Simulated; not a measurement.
# Cs2Zr2Cu2Se6, PBE: a self-consistent calculation at fixed positions

Program: an electronic-structure code (development build), plane waves with its own PAW datasets. The cell is disordered. It was generated, and needn't be a real material.

## Input

Lengths are in Å, energies in eV and positions fractional. Keys for the starting density, mixing and convergence are left out.

```yaml
crystal:
  lattice:
    - [7.499171, 0.894532, -0.129977]
    - [0.321314, 6.321398, -0.315402]
    - [-1.003008, 1.276943, 7.290086]
  atoms:
    - { symbol: Cs, position: [0.184021, 0.965733, 0.200754] }
    - { symbol: Cs, position: [0.083725, 0.575646, 0.631868] }
    - { symbol: Zr, position: [0.549129, 0.572835, 0.510745] }
    - { symbol: Zr, position: [0.786741, 0.299953, 0.891954] }
    - { symbol: Cu, position: [0.547501, 0.56702, 0.107218] }
    - { symbol: Cu, position: [0.206854, 0.474179, 0.090719] }
    - { symbol: Se, position: [0.898666, 0.108122, 0.572798] }
    - { symbol: Se, position: [0.679905, 0.914643, 0.756901] }
    - { symbol: Se, position: [0.368412, 0.123509, 0.584469] }
    - { symbol: Se, position: [0.420441, 0.214294, 0.916056] }
    - { symbol: Se, position: [0.702015, 0.056609, 0.219755] }
    - { symbol: Se, position: [0.860574, 0.68925, 0.057963] }
kpoints:
  mp_grid: { grid: [3, 3, 3], shift: [0.0, 0.5, 0.0] }
magnetization:
  spin_polarized: false
scf:
  occupations: { method: fermi_dirac }
  lower_state_search: "off"
hamiltonian:
  pseudopotentials: { kind: paw }
  xc: pbe
basis:
  ecutwfc: 420
```

## Result

- Free energy: -65771.9488 eV per cell, -5480.9957 eV per atom (its zero depends on the PAW datasets)
- Energy extrapolated to zero smearing: -65771.7767 eV per cell
- Valence electrons: 176
- k-points at the start of the run: 14
- Spin: not polarised

Electrons near each atom are the smooth valence density's integral over a sphere (radii in Å: Cs 1.40, Zr 1.40, Cu 1.40, Se 1.40). The spheres may overlap, only waves up to 11 Å⁻¹ are summed, and the values aren't ionic charges.

| Atom | Electrons |
|---|---|
| Cs 1 | 6.71 |
| Cs 2 | 6.70 |
| Zr 3 | 9.71 |
| Zr 4 | 9.81 |
| Cu 5 | 18.17 |
| Cu 6 | 18.18 |
| Se 7 | 14.87 |
| Se 8 | 14.92 |
| Se 9 | 14.90 |
| Se 10 | 14.90 |
| Se 11 | 14.82 |
| Se 12 | 14.94 |

Long-wave Fourier components of the smooth valence density, as its integral over the cell times exp(-iG·r), in electrons:

| h k l | d, Å | Re | Im |
|---|---|---|---|
| 1 0 0 | 7.357 | -23.1 | 20.7 |
| 0 0 1 | 7.332 | 28.4 | 1.05 |
| 0 1 0 | 6.184 | 0.43 | -13.8 |
| 1 0 -1 | 5.642 | -1.10 | 4.20 |
| 1 1 0 | 5.242 | -12.6 | 28.5 |
| 0 1 1 | 5.093 | -17.2 | 26.5 |
| 1 0 1 | 4.838 | -11.9 | 2.04 |
| 0 1 -1 | 4.431 | -46.9 | -12.2 |
| 1 -1 0 | 4.350 | 17.2 | 13.0 |
| 1 1 1 | 4.285 | -13.6 | 2.12 |
| 1 1 -1 | 4.244 | -13.7 | 34.5 |
| 1 -1 -1 | 4.096 | -1.43 | 0.94 |
| 2 0 0 | 3.679 | -12.7 | 5.12 |
| 0 0 2 | 3.666 | 19.6 | -51.6 |

This state isn't known to be the ground state.
